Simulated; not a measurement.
# Ir4Ge4Cd4, PBE: a self-consistent calculation at fixed positions

Program: an electronic-structure code (development build), plane waves with its own PAW datasets. The cell is a known structure type with other elements put in, then strained and with its atoms displaced. It was generated, and needn't be a real material.

## Input

Lengths are in Å, energies in eV and positions fractional. Keys for the starting density, mixing and convergence are left out.

```yaml
crystal:
  lattice:
    - [0.016201, 5.307345, 3.894398]
    - [-0.134617, -5.349258, 3.950826]
    - [5.75611, 0.107036, -4.013602]
  atoms:
    - { symbol: Ir, position: [0.641025, 0.622548, 0.289275] }
    - { symbol: Ir, position: [0.367253, 0.408026, 0.749892] }
    - { symbol: Ir, position: [0.121187, 0.529417, 0.229438] }
    - { symbol: Ir, position: [0.330912, 0.874195, 0.761531] }
    - { symbol: Ge, position: [0.685116, 0.348994, 0.01115] }
    - { symbol: Ge, position: [0.376197, 0.707307, 0.030396] }
    - { symbol: Ge, position: [0.402734, 0.565458, 0.521121] }
    - { symbol: Ge, position: [0.112694, 0.949099, 0.481892] }
    - { symbol: Cd, position: [0.909046, 0.537359, 0.719101] }
    - { symbol: Cd, position: [0.843923, 0.136267, 0.259512] }
    - { symbol: Cd, position: [0.92753, 0.113205, 0.787736] }
    - { symbol: Cd, position: [0.279023, 0.089568, 0.251194] }
kpoints:
  mp_grid: { grid: [4, 4, 3], shift: [0.5, 0.5, 0.0] }
magnetization:
  spin_polarized: false
scf:
  occupations: { method: fermi_dirac }
  lower_state_search: "off"
hamiltonian:
  pseudopotentials: { kind: paw }
  xc: pbe
basis:
  ecutwfc: 420
```

## Result

- Free energy: -97935.0650 eV per cell, -8161.2554 eV per atom (its zero depends on the PAW datasets)
- Energy extrapolated to zero smearing: -97934.9586 eV per cell
- Valence electrons: 204
- k-points at the start of the run: 24
- Spin: not polarised

Electrons near each atom are the smooth valence density's integral over a sphere (radii in Å: Ir 1.40, Ge 1.40, Cd 1.40). The spheres may overlap, only waves up to 11 Å⁻¹ are summed, and the values aren't ionic charges.

| Atom | Electrons |
|---|---|
| Ir 1 | 15.98 |
| Ir 2 | 16.33 |
| Ir 3 | 16.19 |
| Ir 4 | 16.04 |
| Ge 5 | 13.33 |
| Ge 6 | 13.55 |
| Ge 7 | 13.88 |
| Ge 8 | 13.27 |
| Cd 9 | 18.68 |
| Cd 10 | 18.70 |
| Cd 11 | 18.64 |
| Cd 12 | 18.76 |

Long-wave Fourier components of the smooth valence density, as its integral over the cell times exp(-iG·r), in electrons:

| h k l | d, Å | Re | Im |
|---|---|---|---|
| 0 0 1 | 5.693 | -1.16 | -3.25 |
| 0 1 -1 | 5.645 | 0.35 | -1.46 |
| 1 0 -1 | 5.521 | -13.3 | 7.46 |
| 1 0 0 | 5.485 | 7.27 | -19.9 |
| 0 1 0 | 5.446 | -13.9 | -4.22 |
| 1 -1 0 | 5.326 | -0.62 | 10.1 |
| 1 -1 1 | 3.947 | -21.8 | -0.57 |
| 1 1 -1 | 3.921 | 9.34 | -8.96 |
| 1 -1 -1 | 3.834 | -25.3 | 12.0 |
| 0 1 -2 | 3.320 | -12.8 | 3.02 |
| 1 1 -2 | 3.277 | 26.7 | -1.16 |
| 1 0 -2 | 3.260 | -20.8 | -6.05 |
| 1 0 1 | 3.238 | -6.29 | 15.0 |
| 0 1 1 | 3.198 | -7.16 | -18.0 |

This state isn't known to be the ground state.
